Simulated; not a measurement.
# Si8Rh8W2Mg2, PBE: a self-consistent calculation at fixed positions

Program: an electronic-structure code (development build), plane waves with its own PAW datasets. The cell is a stack of two films. It was generated, and needn't be a real material.

## Input

Lengths are in Å, energies in eV and positions fractional. Keys for the starting density, mixing and convergence are left out.

```yaml
crystal:
  lattice:
    - [6.835473, -0.174756, 0.015781]
    - [0.128979, -4.819346, 0.020905]
    - [0.023541, -0.04531, 10.847663]
  atoms:
    - { symbol: Si, position: [0.062499, 0.77173, 0.149423] }
    - { symbol: Si, position: [0.577041, 0.722686, 0.469783] }
    - { symbol: Si, position: [0.489194, 0.577091, 0.224983] }
    - { symbol: Si, position: [0.984774, 0.558902, 0.52419] }
    - { symbol: Si, position: [0.641056, 0.264702, 0.018478] }
    - { symbol: Si, position: [0.144424, 0.253275, 0.335419] }
    - { symbol: Si, position: [0.714747, 0.085987, 0.287567] }
    - { symbol: Si, position: [0.204046, 0.046503, 0.551315] }
    - { symbol: Rh, position: [0.371318, 0.025546, 0.187119] }
    - { symbol: Rh, position: [0.876395, 0.027489, 0.488325] }
    - { symbol: Rh, position: [0.988763, 0.258549, 0.097281] }
    - { symbol: Rh, position: [0.498523, 0.237419, 0.416502] }
    - { symbol: Rh, position: [0.326294, 0.52567, 0.041888] }
    - { symbol: Rh, position: [0.873029, 0.54311, 0.320796] }
    - { symbol: Rh, position: [0.747146, 0.765645, 0.074746] }
    - { symbol: Rh, position: [0.225427, 0.771358, 0.378606] }
    - { symbol: W, position: [0.070202, 0.446754, 0.885523] }
    - { symbol: W, position: [0.263835, 0.971362, 0.751832] }
    - { symbol: Mg, position: [0.54899, 0.471583, 0.875413] }
    - { symbol: Mg, position: [0.749349, 0.953218, 0.736251] }
kpoints:
  mp_grid: { grid: [3, 4, 2], shift: [0.0, 0.5, 0.5] }
magnetization:
  spin_polarized: false
scf:
  occupations: { method: fermi_dirac }
  lower_state_search: "off"
hamiltonian:
  pseudopotentials: { kind: paw }
  xc: pbe
basis:
  ecutwfc: 420
```

## Result

- Free energy: -80922.7744 eV per cell, -4046.1387 eV per atom (its zero depends on the PAW datasets)
- Energy extrapolated to zero smearing: -80922.5655 eV per cell
- Valence electrons: 216
- k-points at the start of the run: 12
- Spin: not polarised

Electrons near each atom are the smooth valence density's integral over a sphere (radii in Å: Si 1.40, Rh 1.40, W 1.40, Mg 1.40). The spheres may overlap, only waves up to 11 Å⁻¹ are summed, and the values aren't ionic charges.

| Atom | Electrons |
|---|---|
| Si 1 | 3.77 |
| Si 2 | 3.28 |
| Si 3 | 3.75 |
| Si 4 | 3.46 |
| Si 5 | 3.70 |
| Si 6 | 3.85 |
| Si 7 | 3.81 |
| Si 8 | 3.98 |
| Rh 9 | 16.51 |
| Rh 10 | 16.52 |
| Rh 11 | 16.41 |
| Rh 12 | 16.56 |
| Rh 13 | 16.65 |
| Rh 14 | 16.62 |
| Rh 15 | 16.33 |
| Rh 16 | 16.67 |
| W 17 | 12.08 |
| W 18 | 12.16 |
| Mg 19 | 9.56 |
| Mg 20 | 8.71 |

Long-wave Fourier components of the smooth valence density, as its integral over the cell times exp(-iG·r), in electrons:

| h k l | d, Å | Re | Im |
|---|---|---|---|
| 0 0 1 | 10.847 | 9.91 | -45.8 |
| 1 0 0 | 6.828 | 7.53 | -7.11 |
| 1 0 1 | 5.790 | -3.88 | -7.04 |
| 1 0 -1 | 5.768 | -2.48 | -6.28 |
| 0 0 2 | 5.424 | 13.8 | 14.1 |
| 0 1 0 | 4.814 | 3.90 | 0.49 |
| 0 1 1 | 4.414 | -29.3 | 5.75 |
| 0 1 -1 | 4.387 | -32.6 | -6.50 |
| 1 0 2 | 4.256 | 10.3 | 5.11 |
| 1 0 -2 | 4.238 | 0.00 | 13.3 |
| 1 1 0 | 4.035 | -5.95 | 2.17 |
| 1 -1 0 | 3.841 | -3.23 | -0.73 |
| 1 1 1 | 3.794 | -24.2 | -3.99 |
| 1 1 -1 | 3.770 | -10.8 | -24.0 |

This state isn't known to be the ground state.
